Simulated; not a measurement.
# In2Te4K2, revPBE: a self-consistent calculation at fixed positions

Program: an electronic-structure code (development build), plane waves with its own PAW datasets. The cell matches entry 7222840 of the Crystallography Open Database, at 0.966 times its volume per atom.

## Input

Lengths are in Å, energies in eV and positions fractional. Keys for the starting density, mixing and convergence are left out.

```yaml
crystal:
  lattice:
    - [-4.21051367, 4.21051367, 3.65207699]
    - [4.21051367, -4.21051367, 3.65207699]
    - [4.21051367, 4.21051367, -3.65207699]
  atoms:
    - { symbol: In, position: [0.75, 0.25, 0.5] }
    - { symbol: In, position: [0.25, 0.75, 0.5] }
    - { symbol: Te, position: [0.677, 0.177, 0.854] }
    - { symbol: Te, position: [0.177, 0.323, 0.5] }
    - { symbol: Te, position: [0.323, 0.823, 0.146] }
    - { symbol: Te, position: [0.823, 0.677, 0.5] }
    - { symbol: K, position: [0.25, 0.25, 0.0] }
    - { symbol: K, position: [0.75, 0.75, 0.0] }
kpoints:
  mp_grid: { grid: [3, 3, 3], shift: [0.5, 0.5, 0.5] }
magnetization:
  spin_polarized: false
scf:
  occupations: { method: fermi_dirac }
hamiltonian:
  pseudopotentials: { kind: paw }
  xc: revpbe
basis:
  ecutwfc: 420
```

## Result

- Free energy: -42239.7783 eV per cell, -5279.9723 eV per atom (its zero depends on the PAW datasets)
- Energy extrapolated to zero smearing: -42239.7780 eV per cell
- Valence electrons: 108
- k-points at the start of the run: 6
- Spin: not polarised

Electrons near each atom are the smooth valence density's integral over a sphere (radii in Å: In 1.40, Te 1.40, K 1.40). The spheres may overlap, only waves up to 11 Å⁻¹ are summed, and the values aren't ionic charges.

| Atom | Electrons |
|---|---|
| In 1 | 11.47 |
| In 2 | 11.47 |
| Te 3 | 14.18 |
| Te 4 | 14.18 |
| Te 5 | 14.18 |
| Te 6 | 14.18 |
| K 7 | 7.85 |
| K 8 | 7.85 |

Long-wave Fourier components of the smooth valence density, as its integral over the cell times exp(-iG·r), in electrons:

| h k l | d, Å | Re | Im |
|---|---|---|---|
| 0 0 1 | 5.955 | -17.9 | 0.00 |
| 1 -1 0 | 5.955 | -17.9 | 0.00 |
| 1 -1 -1 | 4.210 | 2.77 | 0.00 |
| 1 -1 1 | 4.210 | 2.77 | 0.00 |
| 1 1 -1 | 3.652 | 15.0 | 0.00 |
| 0 1 1 | 3.347 | 29.4 | 0.00 |
| 1 -2 0 | 3.347 | -29.4 | 0.00 |
| 2 -1 -1 | 3.347 | -29.4 | 0.00 |
| 0 1 -2 | 3.347 | -29.4 | 0.00 |
| 1 0 1 | 3.347 | -29.4 | 0.00 |
| 1 0 -2 | 3.347 | 29.4 | 0.00 |
| 1 -2 1 | 3.347 | 29.4 | 0.00 |
| 2 -1 0 | 3.347 | 29.4 | 0.00 |
| 0 2 -1 | 3.113 | -2.50 | 0.00 |

This state isn't known to be the ground state.
